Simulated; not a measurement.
# Ru3NiLaC2, r2SCAN: a self-consistent calculation at fixed positions

Program: an electronic-structure code (development build), plane waves with its own PAW datasets. The cell is a stack of two films. It was generated, and needn't be a real material.

## Input

Lengths are in Å, energies in eV and positions fractional. Keys for the starting density, mixing and convergence are left out.

```yaml
crystal:
  lattice:
    - [3.812132, -0.010535, -0.017174]
    - [-0.012644, 4.609348, -0.013025]
    - [-0.030225, -0.019098, 6.709036]
  atoms:
    - { symbol: Ru, position: [0.770533, 0.429152, 0.114824] }
    - { symbol: Ru, position: [0.252635, 0.185644, 0.333052] }
    - { symbol: Ru, position: [0.251327, 0.670407, 0.320686] }
    - { symbol: Ni, position: [0.787385, 0.949711, 0.136351] }
    - { symbol: La, position: [0.461923, 0.791882, 0.707669] }
    - { symbol: C, position: [0.949772, 0.300237, 0.795193] }
    - { symbol: C, position: [0.946737, 0.302351, 0.612216] }
kpoints:
  mp_grid: { grid: [5, 4, 3], shift: [0.0, 0.0, 0.0] }
magnetization:
  spin_polarized: false
scf:
  occupations: { method: fermi_dirac }
  lower_state_search: "off"
hamiltonian:
  pseudopotentials: { kind: paw }
  xc: r2scan
basis:
  ecutwfc: 500
```

## Result

- Free energy: -30280.3722 eV per cell, -4325.7675 eV per atom (its zero depends on the PAW datasets)
- Energy extrapolated to zero smearing: -30280.2615 eV per cell
- Valence electrons: 85
- k-points at the start of the run: 31
- Spin: not polarised

Electrons near each atom are the smooth valence density's integral over a sphere (radii in Å: Ru 1.40, Ni 1.38, La 1.40, C 1.06). The spheres may overlap, only waves up to 11 Å⁻¹ are summed, and the values aren't ionic charges.

| Atom | Electrons |
|---|---|
| Ru 1 | 15.29 |
| Ru 2 | 15.53 |
| Ru 3 | 15.60 |
| Ni 4 | 18.04 |
| La 5 | 8.19 |
| C 6 | 4.28 |
| C 7 | 4.28 |

Long-wave Fourier components of the smooth valence density, as its integral over the cell times exp(-iG·r), in electrons:

| h k l | d, Å | Re | Im |
|---|---|---|---|
| 0 0 1 | 6.709 | 4.54 | -33.6 |
| 0 1 0 | 4.609 | 2.18 | -0.61 |
| 1 0 0 | 3.812 | 4.67 | 3.44 |
| 0 1 -1 | 3.809 | 2.24 | 3.06 |
| 0 1 1 | 3.789 | 1.19 | -2.81 |
| 0 0 2 | 3.354 | -18.4 | -10.9 |
| 1 0 -1 | 3.327 | 4.87 | 30.2 |
| 1 0 1 | 3.301 | 1.92 | 22.9 |
| 1 -1 0 | 2.946 | -2.40 | 11.5 |
| 1 1 0 | 2.930 | 1.38 | -3.15 |
| 0 1 -2 | 2.720 | -4.02 | 1.65 |
| 0 1 2 | 2.705 | -0.12 | -7.81 |
| 1 -1 -1 | 2.700 | 2.53 | 5.70 |
| 1 1 -1 | 2.695 | -9.76 | 5.05 |

This state isn't known to be the ground state.
